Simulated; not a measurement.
# Ti2As4, LDA: a self-consistent calculation at fixed positions

Program: an electronic-structure code (development build), plane waves with its own PAW datasets. The cell is a known structure type with other elements put in, at an estimated volume. It was generated, and needn't be a real material.

## Input

Lengths are in Å, energies in eV and positions fractional. Keys for the starting density, mixing and convergence are left out.

```yaml
crystal:
  lattice:
    - [0.0, 3.3851464, 0.0]
    - [4.66903007, -1.6925732, 0.0]
    - [-0.85034392, 1.6925732, -6.77154794]
  atoms:
    - { symbol: Ti, position: [0.1574, 0.1183, 0.8035], spin: 1, spin_axis: [-0.64598, 0.28428, -0.70844] }
    - { symbol: Ti, position: [0.8426, 0.8817, 0.1965], spin: 1, spin_axis: [-0.09551, -0.95267, -0.28862] }
    - { symbol: As, position: [0.4059, 0.7034, 0.8916] }
    - { symbol: As, position: [0.5941, 0.2966, 0.1084] }
    - { symbol: As, position: [0.86, 0.248, 0.528] }
    - { symbol: As, position: [0.14, 0.752, 0.472] }
kpoints:
  mp_grid: { grid: [6, 4, 3], shift: [0.0, 0.5, 0.0] }
magnetization:
  noncollinear: true
  spin_orbit: false
scf:
  occupations: { method: cold, width: 0.2341 }
hamiltonian:
  pseudopotentials: { kind: paw }
  xc: lda
basis:
  ecutwfc: 420
```

## Result

- Free energy: -23998.8240 eV per cell, -3999.8040 eV per atom (its zero depends on the PAW datasets)
- Energy extrapolated to zero smearing: -23998.8227 eV per cell
- Valence electrons: 84
- k-points at the start of the run: 36
- Spin: spinor wavefunctions, with every site's spin moment under 0.01 μB

Electrons near each atom are the smooth valence density's integral over a sphere (radii in Å: Ti 1.40, As 1.40). The spheres may overlap, only waves up to 11 Å⁻¹ are summed, and the values aren't ionic charges.

| Atom | Electrons |
|---|---|
| Ti 1 | 11.03 |
| Ti 2 | 11.03 |
| As 3 | 14.09 |
| As 4 | 14.09 |
| As 5 | 14.12 |
| As 6 | 14.12 |

Long-wave Fourier components of the smooth valence density, as the integral over the cell of the density times exp(-iG·r), in electrons:

| h k l | d, Å | Re | Im |
|---|---|---|---|
| 0 0 1 | 6.771 | 1.39 | 0.00 |
| 0 1 0 | 4.633 | 7.10 | 0.00 |
| 0 1 -1 | 4.067 | -2.52 | 0.00 |
| 0 1 1 | 3.619 | -0.22 | 0.00 |
| 0 0 2 | 3.386 | 12.2 | 0.00 |
| 1 0 0 | 3.125 | 4.26 | 0.00 |
| 1 -1 1 | 3.125 | 4.26 | 0.00 |
| 1 0 1 | 3.066 | -7.14 | 0.00 |
| 1 -1 0 | 3.066 | -7.13 | 0.00 |
| 0 1 -2 | 2.912 | 10.2 | 0.00 |
| 1 0 -1 | 2.654 | -35.4 | 0.00 |
| 1 -1 2 | 2.654 | -35.4 | 0.00 |
| 0 1 2 | 2.584 | -26.0 | 0.00 |
| 1 0 2 | 2.549 | 23.2 | 0.00 |

This state isn't known to be the ground state.
